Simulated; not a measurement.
# Te4Au2Cl2, r2SCAN: a self-consistent calculation at fixed positions

Program: an electronic-structure code (development build), plane waves with its own PAW datasets. The cell is strained, with displaced atoms. It was generated, and needn't be a real material.

## Input

Lengths are in Å, energies in eV and positions fractional. Keys for the starting density, mixing and convergence are left out.

```yaml
crystal:
  lattice:
    - [3.964247, 0.015639, 0.000678]
    - [1.95904, -5.876339, 0.027145]
    - [-0.00148, 0.039635, -8.695824]
  atoms:
    - { symbol: Te, position: [0.62049, 0.760337, 0.943664] }
    - { symbol: Te, position: [0.39769, 0.213591, 0.44212] }
    - { symbol: Te, position: [0.421976, 0.224054, 0.043753] }
    - { symbol: Te, position: [0.574804, 0.766098, 0.561061] }
    - { symbol: Au, position: [0.079286, 0.81264, 0.734089] }
    - { symbol: Au, position: [0.910966, 0.172985, 0.236181] }
    - { symbol: Cl, position: [0.834263, 0.330075, 0.746489] }
    - { symbol: Cl, position: [0.177216, 0.67698, 0.247409] }
kpoints:
  mp_grid: { grid: [5, 3, 2], shift: [0.5, 0.0, 0.0] }
magnetization:
  spin_polarized: false
scf:
  occupations: { method: fermi_dirac, width: 0.0634 }
  lower_state_search: "off"
hamiltonian:
  pseudopotentials: { kind: paw }
  xc: r2scan
basis:
  ecutwfc: 500
```

## Result

- Free energy: -56475.2349 eV per cell, -7059.4044 eV per atom (its zero depends on the PAW datasets)
- Energy extrapolated to zero smearing: -56475.2347 eV per cell
- Valence electrons: 116
- k-points at the start of the run: 16
- Spin: not polarised

Electrons near each atom are the smooth valence density's integral over a sphere (radii in Å: Te 1.40, Au 1.40, Cl 1.28). The spheres may overlap, only waves up to 11 Å⁻¹ are summed, and the values aren't ionic charges.

| Atom | Electrons |
|---|---|
| Te 1 | 14.03 |
| Te 2 | 14.05 |
| Te 3 | 14.09 |
| Te 4 | 14.20 |
| Au 5 | 18.11 |
| Au 6 | 18.01 |
| Cl 7 | 6.19 |
| Cl 8 | 6.18 |

Long-wave Fourier components of the smooth valence density, as its integral over the cell times exp(-iG·r), in electrons:

| h k l | d, Å | Re | Im |
|---|---|---|---|
| 0 0 1 | 8.696 | 0.29 | 1.33 |
| 0 1 0 | 5.884 | 16.0 | 1.19 |
| 0 1 -1 | 4.894 | 34.1 | -0.48 |
| 0 1 1 | 4.853 | -36.1 | -5.05 |
| 0 0 2 | 4.348 | -2.66 | -4.73 |
| 1 0 0 | 3.766 | -8.27 | 1.33 |
| 1 1 0 | 3.748 | -1.46 | 0.51 |
| 0 1 -2 | 3.512 | -4.69 | -0.02 |
| 0 1 2 | 3.482 | -0.34 | -3.04 |
| 1 0 1 | 3.459 | -1.69 | 4.52 |
| 1 0 -1 | 3.452 | 2.19 | 4.50 |
| 1 1 -1 | 3.446 | -3.08 | 3.63 |
| 1 1 1 | 3.438 | 1.85 | 0.17 |
| 0 2 0 | 2.942 | -53.7 | -5.11 |

This state isn't known to be the ground state.
